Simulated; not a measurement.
# V2Na2F4O4, r2SCAN: a self-consistent calculation at fixed positions

Program: an electronic-structure code (development build), plane waves with its own PAW datasets. The cell is strained, with displaced atoms. It was generated, and needn't be a real material.

## Input

Lengths are in Å, energies in eV and positions fractional. Keys for the starting density, mixing and convergence are left out.

```yaml
crystal:
  lattice:
    - [6.43127052, -0.17751271, -0.02803691]
    - [-0.10103369, 3.5228955, -0.04347499]
    - [-2.5589761, -0.01109343, 6.70818568]
  atoms:
    - { symbol: V, position: [0.36365571, 0.25086009, 0.28484343] }
    - { symbol: V, position: [0.63721263, 0.7506601, 0.71748395] }
    - { symbol: Na, position: [0.12892502, 0.23183581, 0.70211761] }
    - { symbol: Na, position: [0.86472834, 0.75029445, 0.2960908] }
    - { symbol: F, position: [0.11307182, 0.24394273, 0.38363107] }
    - { symbol: F, position: [0.87422803, 0.75182055, 0.60285862] }
    - { symbol: F, position: [0.63566643, 0.24753286, 0.25632189] }
    - { symbol: F, position: [0.36022849, 0.74041806, 0.74433031] }
    - { symbol: O, position: [0.59233448, 0.23879712, 0.64536008] }
    - { symbol: O, position: [0.40512918, 0.73676332, 0.35192571] }
    - { symbol: O, position: [0.21237944, 0.25549706, 0.04871847] }
    - { symbol: O, position: [0.78550389, 0.75282515, 0.94378413] }
kpoints:
  mp_grid: { grid: [3, 5, 3], shift: [0.0, 0.0, 0.5] }
magnetization:
  spin_polarized: false
scf:
  occupations: { method: fermi_dirac }
  lower_state_search: "off"
hamiltonian:
  pseudopotentials: { kind: paw }
  xc: r2scan
basis:
  ecutwfc: 500
```

## Result

- Free energy: -14336.2610 eV per cell, -1194.6884 eV per atom (its zero depends on the PAW datasets)
- Energy extrapolated to zero smearing: -14336.2610 eV per cell
- Valence electrons: 96
- k-points at the start of the run: 23
- Spin: not polarised

Electrons near each atom are the smooth valence density's integral over a sphere (radii in Å: V 1.40, Na 1.40, F 0.96, O 0.95). The spheres may overlap, only waves up to 11 Å⁻¹ are summed, and the values aren't ionic charges.

| Atom | Electrons |
|---|---|
| V 1 | 14.24 |
| V 2 | 14.41 |
| Na 3 | 8.44 |
| Na 4 | 8.47 |
| F 5 | 6.75 |
| F 6 | 6.75 |
| F 7 | 6.77 |
| F 8 | 6.76 |
| O 9 | 5.77 |
| O 10 | 5.79 |
| O 11 | 5.68 |
| O 12 | 5.76 |

Long-wave Fourier components of the smooth valence density, as its integral over the cell times exp(-iG·r), in electrons:

| h k l | d, Å | Re | Im |
|---|---|---|---|
| 0 0 1 | 6.695 | -16.6 | -0.24 |
| 1 0 0 | 5.990 | -9.30 | 0.45 |
| 1 0 -1 | 5.575 | 9.68 | -0.38 |
| 1 0 1 | 3.830 | -6.91 | -0.66 |
| 0 1 0 | 3.518 | 0.68 | 0.03 |
| 1 0 -2 | 3.512 | 9.63 | 0.17 |
| 0 0 2 | 3.348 | -31.7 | 0.63 |
| 2 0 -1 | 3.198 | -26.1 | 0.10 |
| 0 1 -1 | 3.147 | 16.9 | -1.06 |
| 1 -1 0 | 3.118 | 26.3 | 0.73 |
| 0 1 1 | 3.083 | -17.6 | 0.82 |
| 1 -1 -1 | 3.025 | 13.9 | 0.17 |
| 2 0 0 | 2.995 | -9.17 | -0.08 |
| 1 1 0 | 2.955 | -23.7 | 0.04 |

This state isn't known to be the ground state.
